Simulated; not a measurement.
# Lu4In4Rh4, RPBE: a self-consistent calculation at fixed positions

Program: an electronic-structure code (development build), plane waves with its own PAW datasets. The cell is a slab in vacuum. It was generated, and needn't be a real material.

## Input

Lengths are in Å, energies in eV and positions fractional. Keys for the starting density, mixing and convergence are left out.

```yaml
crystal:
  lattice:
    - [8.344677, 0.0, 0.0]
    - [0.003296, -4.041527, 0.0]
    - [0.0, 0.0, 13.830082]
  atoms:
    - { symbol: Lu, position: [0.827108, 0.27044, 0.01729] }
    - { symbol: Lu, position: [0.324137, 0.719452, 0.230399] }
    - { symbol: Lu, position: [0.677598, 0.239674, 0.26545] }
    - { symbol: Lu, position: [0.170384, 0.741631, 0.470873] }
    - { symbol: In, position: [0.443389, 0.237081, 0.065487] }
    - { symbol: In, position: [0.940007, 0.734001, 0.174679] }
    - { symbol: In, position: [0.057014, 0.25048, 0.316858] }
    - { symbol: In, position: [0.557346, 0.758211, 0.422018] }
    - { symbol: Rh, position: [0.362656, 0.240386, 0.364733] }
    - { symbol: Rh, position: [0.857113, 0.724901, 0.372667] }
    - { symbol: Rh, position: [0.135508, 0.271124, 0.125175] }
    - { symbol: Rh, position: [0.640543, 0.763704, 0.126082] }
kpoints:
  mp_grid: { grid: [2, 5, 1], shift: [0.0, 0.0, 0.0] }
magnetization:
  spin_polarized: false
scf:
  occupations: { method: fermi_dirac, width: 0.1267 }
  lower_state_search: "off"
hamiltonian:
  pseudopotentials: { kind: paw }
  xc: rpbe
basis:
  ecutwfc: 420
```

## Result

- Free energy: -107048.1958 eV per cell, -8920.6830 eV per atom (its zero depends on the PAW datasets)
- Energy extrapolated to zero smearing: -107048.0014 eV per cell
- Valence electrons: 220
- k-points at the start of the run: 6
- Spin: not polarised

Electrons near each atom are the smooth valence density's integral over a sphere (radii in Å: Lu 1.40, In 1.40, Rh 1.40). The spheres may overlap, only waves up to 11 Å⁻¹ are summed, and the values aren't ionic charges.

| Atom | Electrons |
|---|---|
| Lu 1 | 22.76 |
| Lu 2 | 22.97 |
| Lu 3 | 22.96 |
| Lu 4 | 22.77 |
| In 5 | 11.51 |
| In 6 | 11.76 |
| In 7 | 11.75 |
| In 8 | 11.58 |
| Rh 9 | 16.41 |
| Rh 10 | 16.29 |
| Rh 11 | 16.30 |
| Rh 12 | 16.39 |

Long-wave Fourier components of the smooth valence density, as its integral over the cell times exp(-iG·r), in electrons:

| h k l | d, Å | Re | Im |
|---|---|---|---|
| 0 0 1 | 13.830 | 2.80 | -137 |
| 1 0 0 | 8.345 | 1.06 | 1.24 |
| 1 0 1 | 7.145 | -0.93 | 38.4 |
| 1 0 -1 | 7.145 | 0.61 | 23.6 |
| 0 0 2 | 6.915 | -3.87 | 2.30 |
| 1 0 2 | 5.324 | 17.3 | 1.23 |
| 1 0 -2 | 5.324 | 11.7 | 1.57 |
| 0 0 3 | 4.610 | 4.31 | -30.1 |
| 2 0 0 | 4.172 | -27.4 | -0.02 |
| 0 1 0 | 4.042 | -7.68 | -0.29 |
| 1 0 3 | 4.035 | -3.94 | 28.9 |
| 1 0 -3 | 4.035 | -0.22 | 38.7 |
| 2 0 1 | 3.994 | -0.88 | 31.5 |
| 2 0 -1 | 3.994 | 0.84 | 1.40 |

This state isn't known to be the ground state.
